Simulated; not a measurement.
# Br2O2Dy2, PBEsol with spin-orbit coupling: a self-consistent calculation at fixed positions

Program: an electronic-structure code (development build), plane waves with its own PAW datasets. The cell is a known structure type with other elements put in, at an estimated volume. It was generated, and needn't be a real material.

## Input

Lengths are in Å, energies in eV and positions fractional. Keys for the starting density, mixing and convergence are left out.

```yaml
crystal:
  lattice:
    - [3.85398, 0.0, 0.0]
    - [0.0, 3.85398, 0.0]
    - [0.0, 0.0, 7.721637]
  atoms:
    - { symbol: Br, position: [0.5, 0.0, 0.655] }
    - { symbol: Br, position: [0.0, 0.5, 0.345] }
    - { symbol: O, position: [0.0, 0.0, 0.0] }
    - { symbol: O, position: [0.5, 0.5, 0.0] }
    - { symbol: Dy, position: [0.5, 0.0, 0.1464], spin: 5, spin_axis: [0.25244, -0.93565, 0.24663] }
    - { symbol: Dy, position: [0.0, 0.5, 0.8536], spin: 5, spin_axis: [0.25244, -0.93565, 0.24663] }
kpoints:
  mp_grid: { grid: [5, 5, 3], shift: [0.0, 0.0, 0.5] }
magnetization:
  noncollinear: true
  spin_orbit: true
scf:
  occupations: { method: fermi_dirac }
hamiltonian:
  pseudopotentials: { kind: paw_fr }
  xc: pbesol
basis:
  ecutwfc: 420
```

## Result

- Free energy: -27623.8289 eV per cell, -4603.9715 eV per atom (its zero depends on the PAW datasets)
- Energy extrapolated to zero smearing: -27623.6494 eV per cell
- Valence electrons: 66
- k-points at the start of the run: 38
- Spin: spinor wavefunctions
- Total spin moment of the cell: about (6.9, -7.0, 0.0) μB

Electrons near each atom are the smooth valence density's integral over a sphere (radii in Å: Br 1.40, O 0.95, Dy 1.40). The spheres may overlap, only waves up to 11 Å⁻¹ are summed, and the values aren't ionic charges. The spin moments are the program's own, under a smooth weight round each atom that overlaps its neighbours', so an atom can show some of a neighbour's spin and they needn't add up to the total.

| Atom | Electrons | Spin moment (x, y, z), μB |
|---|---|---|
| Br 1 | 6.11 | 0.01, -0.01, 0.00 |
| Br 2 | 6.11 | 0.01, -0.01, 0.00 |
| O 3 | 5.74 | 0.17, -0.17, 0.00 |
| O 4 | 5.74 | 0.17, -0.17, 0.00 |
| Dy 5 | 17.91 | 3.26, -3.30, 0.00 |
| Dy 6 | 17.91 | 3.26, -3.30, 0.00 |

Long-wave Fourier components of the smooth valence density, as its integral over the cell times exp(-iG·r), in electrons:

| h k l | d, Å | Re | Im |
|---|---|---|---|
| 0 0 1 | 7.722 | 26.8 | 0.00 |
| 0 0 2 | 3.861 | -0.45 | 0.00 |
| 0 1 1 | 3.448 | 0.00 | -15.8 |
| 0 1 -1 | 3.448 | 0.00 | 15.8 |
| 1 0 1 | 3.448 | 0.00 | 15.8 |
| 1 0 -1 | 3.448 | 0.00 | -15.8 |
| 0 1 2 | 2.728 | 0.00 | -26.9 |
| 0 1 -2 | 2.728 | 0.00 | 26.9 |
| 1 0 2 | 2.728 | 0.00 | 26.9 |
| 1 0 -2 | 2.728 | 0.00 | -26.9 |
| 1 1 0 | 2.725 | -19.5 | 0.00 |
| 1 -1 0 | 2.725 | -19.5 | 0.00 |
| 0 0 3 | 2.574 | -8.78 | 0.00 |
| 1 1 1 | 2.570 | -3.14 | 0.00 |

This state isn't known to be the ground state. An open f shell has many self-consistent states, and a run often ends in a higher one.
